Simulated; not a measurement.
# Cs3TbF6, a composed functional: a self-consistent calculation at fixed positions

Program: an electronic-structure code (development build), plane waves with its own PAW datasets. The cell is a known structure type with other elements put in, at an estimated volume. It was generated, and needn't be a real material.

## Input

Lengths are in Å, energies in eV and positions fractional. Keys for the starting density, mixing and convergence are left out.

```yaml
crystal:
  lattice:
    - [0.0, 4.984493, 4.984493]
    - [4.984493, 0.0, 4.984493]
    - [4.984493, 4.984493, 0.0]
  atoms:
    - { symbol: Cs, position: [0.5, 0.5, 0.5] }
    - { symbol: Cs, position: [0.25, 0.25, 0.25] }
    - { symbol: Cs, position: [0.75, 0.75, 0.75] }
    - { symbol: Tb, position: [0.0, 0.0, 0.0] }
    - { symbol: F, position: [0.8, 0.2, 0.2] }
    - { symbol: F, position: [0.2, 0.8, 0.2] }
    - { symbol: F, position: [0.2, 0.8, 0.8] }
    - { symbol: F, position: [0.8, 0.2, 0.8] }
    - { symbol: F, position: [0.2, 0.2, 0.8] }
    - { symbol: F, position: [0.8, 0.8, 0.2] }
kpoints:
  mp_grid: { grid: [3, 3, 3], shift: [0.0, 0.0, 0.0] }
magnetization:
  spin_polarized: false
scf:
  occupations: { method: fermi_dirac, width: 0.0137 }
  lower_state_search: "off"
hamiltonian:
  pseudopotentials: { kind: paw }
  xc: { exchange: slater, correlation: lda }
basis:
  ecutwfc: 420
```

## Result

- Free energy: -31018.0585 eV per cell, -3101.8059 eV per atom (its zero depends on the PAW datasets)
- Energy extrapolated to zero smearing: -31018.0048 eV per cell
- Valence electrons: 88
- k-points at the start of the run: 4
- Spin: not polarised

Electrons near each atom are the smooth valence density's integral over a sphere (radii in Å: Cs 1.40, Tb 1.40, F 0.96). The spheres may overlap, only waves up to 11 Å⁻¹ are summed, and the values aren't ionic charges.

| Atom | Electrons |
|---|---|
| Cs 1 | 6.68 |
| Cs 2 | 6.65 |
| Cs 3 | 6.65 |
| Tb 4 | 17.99 |
| F 5 | 6.72 |
| F 6 | 6.72 |
| F 7 | 6.72 |
| F 8 | 6.72 |
| F 9 | 6.72 |
| F 10 | 6.72 |

Long-wave Fourier components of the smooth valence density, as its integral over the cell times exp(-iG·r), in electrons:

| h k l | d, Å | Re | Im |
|---|---|---|---|
| 0 0 1 | 5.756 | 22.1 | 0.00 |
| 0 1 0 | 5.756 | 22.1 | 0.00 |
| 1 0 0 | 5.756 | 22.1 | 0.00 |
| 1 1 1 | 5.756 | 22.1 | 0.00 |
| 0 1 1 | 4.984 | 25.3 | 0.00 |
| 1 0 1 | 4.984 | 25.3 | 0.00 |
| 1 1 0 | 4.984 | 25.3 | 0.00 |
| 0 1 -1 | 3.525 | 17.5 | 0.00 |
| 1 0 -1 | 3.525 | 17.5 | 0.00 |
| 1 1 2 | 3.525 | 17.5 | 0.00 |
| 1 -1 0 | 3.525 | 17.5 | 0.00 |
| 1 2 1 | 3.525 | 17.5 | 0.00 |
| 2 1 1 | 3.525 | 17.5 | 0.00 |
| 0 1 2 | 3.006 | 6.53 | 0.00 |

This state isn't known to be the ground state.
